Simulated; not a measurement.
# Pb4Mg4Sr2, r2SCAN: a self-consistent calculation at fixed positions

Program: an electronic-structure code (development build), plane waves with its own PAW datasets. The cell is a known structure type with other elements put in, then strained and with its atoms displaced. It was generated, and needn't be a real material.

## Input

Lengths are in Å, energies in eV and positions fractional. Keys for the starting density, mixing and convergence are left out.

```yaml
crystal:
  lattice:
    - [4.803011, 0.011051, -0.000571]
    - [0.011051, 4.774141, 0.006685]
    - [-0.001384, 0.016192, 11.594968]
  atoms:
    - { symbol: Pb, position: [0.018447, 0.507321, 0.854215] }
    - { symbol: Pb, position: [0.482172, 0.983233, 0.131712] }
    - { symbol: Mg, position: [0.99411, 0.018879, 0.99942] }
    - { symbol: Mg, position: [0.477844, 0.48629, 0.99754] }
    - { symbol: Mg, position: [0.014454, 0.49035, 0.638836] }
    - { symbol: Mg, position: [0.490452, 0.9939, 0.370914] }
    - { symbol: Sr, position: [0.981715, 0.501504, 0.25354] }
    - { symbol: Sr, position: [0.510389, 0.012768, 0.742957] }
    - { symbol: Pb, position: [0.984183, 0.007061, 0.499646] }
    - { symbol: Pb, position: [0.506212, 0.50436, 0.507037] }
kpoints:
  mp_grid: { grid: [4, 4, 2], shift: [0.5, 0.0, 0.5] }
magnetization:
  spin_polarized: false
scf:
  occupations: { method: fermi_dirac, width: 0.0334 }
  lower_state_search: "off"
hamiltonian:
  pseudopotentials: { kind: paw }
  xc: r2scan
basis:
  ecutwfc: 500
```

## Result

- Free energy: -62502.8770 eV per cell, -6250.2877 eV per atom (its zero depends on the PAW datasets)
- Energy extrapolated to zero smearing: -62502.8683 eV per cell
- Valence electrons: 116
- k-points at the start of the run: 16
- Spin: not polarised

Electrons near each atom are the smooth valence density's integral over a sphere (radii in Å: Pb 1.40, Mg 1.40, Sr 1.40). The spheres may overlap, only waves up to 11 Å⁻¹ are summed, and the values aren't ionic charges.

| Atom | Electrons |
|---|---|
| Pb 1 | 12.34 |
| Pb 2 | 12.31 |
| Mg 3 | 8.93 |
| Mg 4 | 8.95 |
| Mg 5 | 9.17 |
| Mg 6 | 9.05 |
| Sr 7 | 7.98 |
| Sr 8 | 8.00 |
| Pb 9 | 12.23 |
| Pb 10 | 12.23 |

Long-wave Fourier components of the smooth valence density, as its integral over the cell times exp(-iG·r), in electrons:

| h k l | d, Å | Re | Im |
|---|---|---|---|
| 0 0 1 | 11.595 | -3.64 | 1.90 |
| 0 0 2 | 5.798 | 19.5 | -1.21 |
| 1 0 0 | 4.803 | -0.04 | -1.86 |
| 0 1 0 | 4.774 | -0.09 | -0.95 |
| 1 0 -1 | 4.438 | -0.69 | -17.4 |
| 1 0 1 | 4.437 | 0.58 | 11.4 |
| 0 1 1 | 4.419 | 1.74 | -16.0 |
| 0 1 -1 | 4.410 | -1.52 | 15.2 |
| 0 0 3 | 3.865 | -5.31 | -1.71 |
| 1 0 -2 | 3.699 | -2.27 | -4.13 |
| 1 0 2 | 3.698 | -2.60 | 3.99 |
| 0 1 2 | 3.690 | 2.37 | -4.23 |
| 0 1 -2 | 3.680 | 2.77 | 1.31 |
| 1 1 0 | 3.394 | -10.2 | 0.20 |

This state isn't known to be the ground state.
